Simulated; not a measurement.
# Mo6Se8Sn, a composed functional: a self-consistent calculation at fixed positions

Program: an electronic-structure code (development build), plane waves with its own PAW datasets. The cell is disordered. It was generated, and needn't be a real material.

## Input

Lengths are in Å, energies in eV and positions fractional. Keys for the starting density, mixing and convergence are left out.

```yaml
crystal:
  lattice:
    - [7.158802, 1.237398, -0.301451]
    - [1.036829, 6.757928, 0.028365]
    - [0.283025, -0.027273, 6.877465]
  atoms:
    - { symbol: Mo, position: [0.933017, 0.060021, 0.280141] }
    - { symbol: Mo, position: [0.683056, 0.370478, 0.695406] }
    - { symbol: Mo, position: [0.392434, 0.940619, 0.684128] }
    - { symbol: Mo, position: [0.742519, 0.964459, 0.913597] }
    - { symbol: Mo, position: [0.431602, 0.278809, 0.378911] }
    - { symbol: Mo, position: [0.07489, 0.748526, 0.610078] }
    - { symbol: Se, position: [0.379972, 0.006063, 0.091439] }
    - { symbol: Se, position: [0.154303, 0.752111, 0.011815] }
    - { symbol: Se, position: [0.05486, 0.508657, 0.252429] }
    - { symbol: Se, position: [0.050504, 0.134905, 0.902211] }
    - { symbol: Se, position: [0.380982, 0.371578, 0.9754] }
    - { symbol: Se, position: [0.936526, 0.535432, 0.895531] }
    - { symbol: Sn, position: [0.716275, 0.734062, 0.422295] }
    - { symbol: Se, position: [0.076023, 0.280304, 0.55808] }
    - { symbol: Se, position: [0.362271, 0.709663, 0.326033] }
kpoints:
  mp_grid: { grid: [3, 3, 3], shift: [0.0, 0.0, 0.0] }
magnetization:
  spin_polarized: false
scf:
  occupations: { method: gaussian, width: 0.0192 }
  lower_state_search: "off"
hamiltonian:
  pseudopotentials: { kind: paw }
  xc:
    exchange: { pbe: { weight: 1.0, kappa: 0.588, mu: 0.1897 } }
    correlation: pbe
basis:
  ecutwfc: 420
```

## Result

- Free energy: -79175.0738 eV per cell, -5278.3383 eV per atom (its zero depends on the PAW datasets)
- Energy extrapolated to zero smearing: -79175.0715 eV per cell
- Valence electrons: 226
- k-points at the start of the run: 14
- Spin: not polarised

Electrons near each atom are the smooth valence density's integral over a sphere (radii in Å: Mo 1.40, Se 1.40, Sn 1.40). The spheres may overlap, only waves up to 11 Å⁻¹ are summed, and the values aren't ionic charges.

| Atom | Electrons |
|---|---|
| Mo 1 | 12.19 |
| Mo 2 | 12.17 |
| Mo 3 | 12.24 |
| Mo 4 | 12.23 |
| Mo 5 | 12.18 |
| Mo 6 | 12.29 |
| Se 7 | 15.08 |
| Se 8 | 15.22 |
| Se 9 | 15.10 |
| Se 10 | 15.16 |
| Se 11 | 14.94 |
| Se 12 | 15.12 |
| Sn 13 | 12.19 |
| Se 14 | 15.04 |
| Se 15 | 15.04 |

Long-wave Fourier components of the smooth valence density, as its integral over the cell times exp(-iG·r), in electrons:

| h k l | d, Å | Re | Im |
|---|---|---|---|
| 1 0 0 | 6.895 | 24.7 | -31.5 |
| 0 0 1 | 6.883 | 14.1 | -1.09 |
| 0 1 0 | 6.484 | 1.79 | 2.52 |
| 1 1 0 | 5.714 | -11.2 | 1.48 |
| 1 0 -1 | 4.881 | 22.9 | -20.9 |
| 1 0 1 | 4.862 | -9.13 | -1.49 |
| 0 1 1 | 4.737 | 23.8 | 0.89 |
| 0 1 -1 | 4.702 | -1.65 | -6.02 |
| 1 1 1 | 4.404 | 12.8 | 15.7 |
| 1 1 -1 | 4.390 | -11.3 | 14.4 |
| 1 -1 0 | 4.116 | -15.2 | -2.88 |
| 2 1 0 | 3.546 | -4.63 | -12.0 |
| 1 -1 -1 | 3.544 | -24.0 | -8.75 |
| 1 -1 1 | 3.522 | 8.10 | -10.7 |

This state isn't known to be the ground state.
